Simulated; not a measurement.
# F3RbCa, PBE: a self-consistent calculation at fixed positions

Program: an electronic-structure code (development build), plane waves with its own PAW datasets. The cell is strained, with displaced atoms. It was generated, and needn't be a real material.

## Input

Lengths are in Å, energies in eV and positions fractional. Keys for the starting density, mixing and convergence are left out.

```yaml
crystal:
  lattice:
    - [4.427941, -0.008505, -0.004108]
    - [-0.008505, 4.504138, -0.010483]
    - [-0.004108, -0.010483, 4.620593]
  atoms:
    - { symbol: F, position: [0.000271, 0.511613, 0.497755] }
    - { symbol: F, position: [0.491827, 0.008152, 0.496851] }
    - { symbol: F, position: [0.503661, 0.495917, 0.008617] }
    - { symbol: Rb, position: [0.9864, 0.000371, 0.002667] }
    - { symbol: Ca, position: [0.489385, 0.511099, 0.49313] }
kpoints:
  mp_grid: { grid: [4, 4, 4], shift: [0.5, 0.0, 0.0] }
magnetization:
  spin_polarized: false
scf:
  occupations: { method: gaussian, width: 0.1209 }
  lower_state_search: "off"
hamiltonian:
  pseudopotentials: { kind: paw }
  xc: pbe
basis:
  ecutwfc: 420
```

## Result

- Free energy: -7518.1891 eV per cell, -1503.6378 eV per atom (its zero depends on the PAW datasets)
- Energy extrapolated to zero smearing: -7518.1891 eV per cell
- Valence electrons: 40
- k-points at the start of the run: 32
- Spin: not polarised

Electrons near each atom are the smooth valence density's integral over a sphere (radii in Å: F 0.96, Rb 1.40, Ca 1.40). The spheres may overlap, only waves up to 11 Å⁻¹ are summed, and the values aren't ionic charges.

| Atom | Electrons |
|---|---|
| F 1 | 6.72 |
| F 2 | 6.71 |
| F 3 | 6.70 |
| Rb 4 | 7.44 |
| Ca 5 | 8.65 |

Long-wave Fourier components of the smooth valence density, as the integral over the cell of the density times exp(-iG·r), in electrons:

| h k l | d, Å | Re | Im |
|---|---|---|---|
| 0 0 1 | 4.621 | -7.70 | -1.00 |
| 0 1 0 | 4.504 | -7.65 | 0.47 |
| 1 0 0 | 4.428 | -7.65 | -0.16 |
| 0 1 -1 | 3.233 | 4.75 | -1.17 |
| 0 1 1 | 3.218 | 4.74 | -0.24 |
| 1 0 -1 | 3.200 | 4.69 | 0.69 |
| 1 0 1 | 3.194 | 4.66 | 1.75 |
| 1 -1 0 | 3.164 | 4.60 | -0.08 |
| 1 1 0 | 3.152 | 4.61 | 0.79 |
| 1 -1 1 | 2.613 | 13.7 | -0.12 |
| 1 1 -1 | 2.609 | 13.6 | 0.31 |
| 1 -1 -1 | 2.608 | 13.7 | 0.62 |
| 1 1 1 | 2.598 | 13.6 | -0.45 |
| 0 0 2 | 2.310 | 20.9 | 0.09 |

This state isn't known to be the ground state.
